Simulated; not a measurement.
# CuZrF6, LDA with spin-orbit coupling: a self-consistent calculation at fixed positions

Program: an electronic-structure code (development build), plane waves with its own PAW datasets. The cell is a known structure type with other elements put in, at an estimated volume. It was generated, and needn't be a real material.

## Input

Lengths are in Å, energies in eV and positions fractional. Keys for the starting density, mixing and convergence are left out.

```yaml
crystal:
  lattice:
    - [0.0, 4.03063386, 4.03063386]
    - [4.03063386, 0.0, 4.03063386]
    - [4.03063386, 4.03063386, 0.0]
  atoms:
    - { symbol: Cu, position: [0.0, 0.0, 0.0], spin: 1, spin_axis: [0.70711, 0.70711, 0.0] }
    - { symbol: Zr, position: [0.5, 0.5, 0.5] }
    - { symbol: F, position: [0.748, 0.252, 0.252] }
    - { symbol: F, position: [0.252, 0.748, 0.252] }
    - { symbol: F, position: [0.252, 0.748, 0.748] }
    - { symbol: F, position: [0.748, 0.252, 0.748] }
    - { symbol: F, position: [0.252, 0.252, 0.748] }
    - { symbol: F, position: [0.748, 0.748, 0.252] }
kpoints:
  mp_grid: { grid: [4, 4, 4], shift: [0.0, 0.0, 0.0] }
magnetization:
  noncollinear: true
  spin_orbit: true
scf:
  occupations: { method: fermi_dirac, width: 0.0262 }
hamiltonian:
  pseudopotentials: { kind: paw_fr }
  xc: lda
basis:
  ecutwfc: 420
```

## Result

- Free energy: -15402.6126 eV per cell, -1925.3266 eV per atom (its zero depends on the PAW datasets)
- Energy extrapolated to zero smearing: -15402.6046 eV per cell
- Valence electrons: 73
- k-points at the start of the run: 18
- Spin: spinor wavefunctions
- Total spin moment of the cell: about (0.7, 0.7, 0.0) μB

Electrons near each atom are the smooth valence density's integral over a sphere (radii in Å: Cu 1.40, Zr 1.40, F 0.96). The spheres may overlap, only waves up to 11 Å⁻¹ are summed, and the values aren't ionic charges. The spin moments are the program's own, under a smooth weight round each atom that overlaps its neighbours', so an atom can show some of a neighbour's spin and they needn't add up to the total.

| Atom | Electrons | Spin moment (x, y, z), μB |
|---|---|---|
| Cu 1 | 18.52 | 0.53, 0.53, 0.00 |
| Zr 2 | 10.57 | 0.01, 0.01, 0.00 |
| F 3 | 6.72 | 0.04, 0.04, 0.00 |
| F 4 | 6.72 | 0.04, 0.04, 0.00 |
| F 5 | 6.72 | 0.04, 0.04, 0.00 |
| F 6 | 6.72 | 0.04, 0.04, 0.00 |
| F 7 | 6.72 | 0.04, 0.04, 0.00 |
| F 8 | 6.72 | 0.04, 0.04, 0.00 |

Long-wave Fourier components of the smooth valence density, as its integral over the cell times exp(-iG·r), in electrons:

| h k l | d, Å | Re | Im |
|---|---|---|---|
| 0 0 1 | 4.654 | 7.74 | 0.00 |
| 0 1 0 | 4.654 | 7.74 | 0.00 |
| 1 0 0 | 4.654 | 7.74 | 0.00 |
| 1 1 1 | 4.654 | 7.74 | 0.00 |
| 0 1 1 | 4.031 | 35.7 | 0.00 |
| 1 0 1 | 4.031 | 35.7 | 0.00 |
| 1 1 0 | 4.031 | 35.7 | 0.00 |
| 0 1 -1 | 2.850 | 8.88 | 0.00 |
| 1 0 -1 | 2.850 | 8.88 | 0.00 |
| 1 1 2 | 2.850 | 8.88 | 0.00 |
| 1 2 1 | 2.850 | 8.88 | 0.00 |
| 1 -1 0 | 2.850 | 8.88 | 0.00 |
| 2 1 1 | 2.850 | 8.88 | 0.00 |
| 0 1 2 | 2.431 | 8.59 | 0.00 |

This state isn't known to be the ground state.
